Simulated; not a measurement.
# O6LaK2Re, r2SCAN +U: a self-consistent calculation at fixed positions

Program: an electronic-structure code (development build), plane waves with its own PAW datasets. The cell is a known structure type with other elements put in, at an estimated volume. It was generated, and needn't be a real material.

## Input

Lengths are in Å, energies in eV and positions fractional. Keys for the starting density, mixing and convergence are left out.

```yaml
crystal:
  lattice:
    - [0.0, 4.249955, 4.249955]
    - [4.249955, 0.0, 4.249955]
    - [4.249955, 4.249955, 0.0]
  atoms:
    - { symbol: O, position: [0.75, 0.25, 0.25] }
    - { symbol: O, position: [0.25, 0.75, 0.25] }
    - { symbol: O, position: [0.25, 0.75, 0.75] }
    - { symbol: O, position: [0.75, 0.25, 0.75] }
    - { symbol: O, position: [0.25, 0.25, 0.75] }
    - { symbol: O, position: [0.75, 0.75, 0.25] }
    - { symbol: La, position: [0.5, 0.5, 0.5] }
    - { symbol: K, position: [0.25, 0.25, 0.25] }
    - { symbol: K, position: [0.75, 0.75, 0.75] }
    - { symbol: Re, position: [0.0, 0.0, 0.0] }
kpoints:
  mp_grid: { grid: [4, 4, 4], shift: [0.0, 0.0, 0.0] }
magnetization:
  spin_polarized: false
scf:
  occupations: { method: cold, width: 0.1008 }
hamiltonian:
  pseudopotentials: { kind: paw }
  xc: r2scan
  hubbard:
    projectors: all-electron-ortho-atomic
    sites: [{ species: Re, l: d, u_eff: 3.3 }, { species: O, l: p, u_eff: 0.0 }]
    v: [{ species: [Re, O], l: [d, p], v: 0.88, r_cut: 2.55 }]
basis:
  ecutwfc: 500
```

## Result

- Free energy: -23641.1240 eV per cell, -2364.1124 eV per atom (its zero depends on the PAW datasets)
- Energy extrapolated to zero smearing: -23641.1240 eV per cell
- Valence electrons: 80
- k-points at the start of the run: 8
- Spin: not polarised

Electrons near each atom are the smooth valence density's integral over a sphere (radii in Å: O 0.95, La 1.40, K 1.40, Re 1.40). The spheres may overlap, only waves up to 11 Å⁻¹ are summed, and the values aren't ionic charges.

| Atom | Electrons |
|---|---|
| O 1 | 5.65 |
| O 2 | 5.65 |
| O 3 | 5.65 |
| O 4 | 5.65 |
| O 5 | 5.65 |
| O 6 | 5.65 |
| La 7 | 8.99 |
| K 8 | 7.84 |
| K 9 | 7.84 |
| Re 10 | 13.15 |

Long-wave Fourier components of the smooth valence density, as its integral over the cell times exp(-iG·r), in electrons:

| h k l | d, Å | Re | Im |
|---|---|---|---|
| 0 0 1 | 4.907 | 4.04 | 0.00 |
| 0 1 0 | 4.907 | 4.04 | 0.00 |
| 1 0 0 | 4.907 | 4.04 | 0.00 |
| 1 1 1 | 4.907 | 4.04 | 0.00 |
| 0 1 1 | 4.250 | 14.5 | 0.00 |
| 1 0 1 | 4.250 | 14.5 | 0.00 |
| 1 1 0 | 4.250 | 14.5 | 0.00 |
| 0 1 -1 | 3.005 | 13.1 | 0.00 |
| 1 0 -1 | 3.005 | 13.1 | 0.00 |
| 1 1 2 | 3.005 | 13.1 | 0.00 |
| 1 2 1 | 3.005 | 13.1 | 0.00 |
| 1 -1 0 | 3.005 | 13.1 | 0.00 |
| 2 1 1 | 3.005 | 13.1 | 0.00 |
| 0 1 2 | 2.563 | 3.50 | 0.00 |

This state isn't known to be the ground state.
